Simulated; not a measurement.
# Li3Ge2, a composed functional: a self-consistent calculation at fixed positions

Program: an electronic-structure code (development build), plane waves with its own PAW datasets. The cell is a known structure type with other elements put in, then strained and with its atoms displaced. It was generated, and needn't be a real material.

## Input

Lengths are in Å, energies in eV and positions fractional. Keys for the starting density, mixing and convergence are left out.

```yaml
crystal:
  lattice:
    - [4.165879, 0.036523, 0.024056]
    - [-2.05131, 3.75038, 0.002512]
    - [-2.047503, 1.255327, 4.73514]
  atoms:
    - { symbol: Li, position: [0.967531, 0.961622, 0.011536] }
    - { symbol: Li, position: [0.3947, 0.633162, 0.236691] }
    - { symbol: Li, position: [0.526174, 0.360276, 0.764454] }
    - { symbol: Ge, position: [0.780284, 0.230557, 0.397225] }
    - { symbol: Ge, position: [0.259415, 0.814497, 0.66613] }
kpoints:
  mp_grid: { grid: [3, 3, 2], shift: [0, 0, 0] }
magnetization:
  spin_polarized: false
scf:
  occupations: { method: fermi_dirac, width: 0.065 }
hamiltonian:
  pseudopotentials: { kind: paw }
  xc:
    exchange: pbe
    correlation: pbe
    exx: { coeff: 0.139, omega: 0.107 }
basis:
  ecutwfc: 420
```

## Result

The hybrid ran on the mesh above. Its free energy and density were then corrected to a 5×5×4 mesh, by adding the change that a PBE run showed between the two meshes.

- Free energy: -9205.4175 eV per cell, -1841.0835 eV per atom (its zero depends on the PAW datasets)
- Valence electrons: 37
- k-points at the start of the run: 10
- Spin: not polarised

Electrons near each atom are the smooth valence density's integral over a sphere (radii in Å: Li 1.40, Ge 1.40). The spheres may overlap, only waves up to 11 Å⁻¹ are summed, and the values aren't ionic charges.

| Atom | Electrons |
|---|---|
| Li 1 | 2.71 |
| Li 2 | 2.96 |
| Li 3 | 3.06 |
| Ge 4 | 12.89 |
| Ge 5 | 12.94 |

Long-wave Fourier components of the smooth valence density, as its integral over the cell times exp(-iG·r), in electrons:

| h k l | d, Å | Re | Im |
|---|---|---|---|
| 0 0 1 | 4.742 | -12.6 | 2.96 |
| 0 1 0 | 3.636 | 4.79 | -0.36 |
| 1 0 0 | 3.567 | -0.35 | -0.69 |
| 1 -1 -1 | 3.503 | 6.29 | 0.94 |
| 0 1 1 | 3.340 | -12.6 | 6.54 |
| 1 0 -1 | 3.245 | -12.9 | -0.31 |
| 1 -1 0 | 3.234 | -16.1 | -0.14 |
| 0 1 -1 | 2.577 | 8.48 | 0.99 |
| 1 0 1 | 2.572 | 11.8 | -4.12 |
| 1 -1 -2 | 2.529 | 7.05 | 2.86 |
| 0 0 2 | 2.371 | -3.46 | 0.57 |
| 0 1 2 | 2.279 | 16.7 | -7.42 |
| 1 -1 1 | 2.243 | 18.1 | -1.99 |
| 1 0 -2 | 2.235 | 19.3 | 5.50 |

This state isn't known to be the ground state.
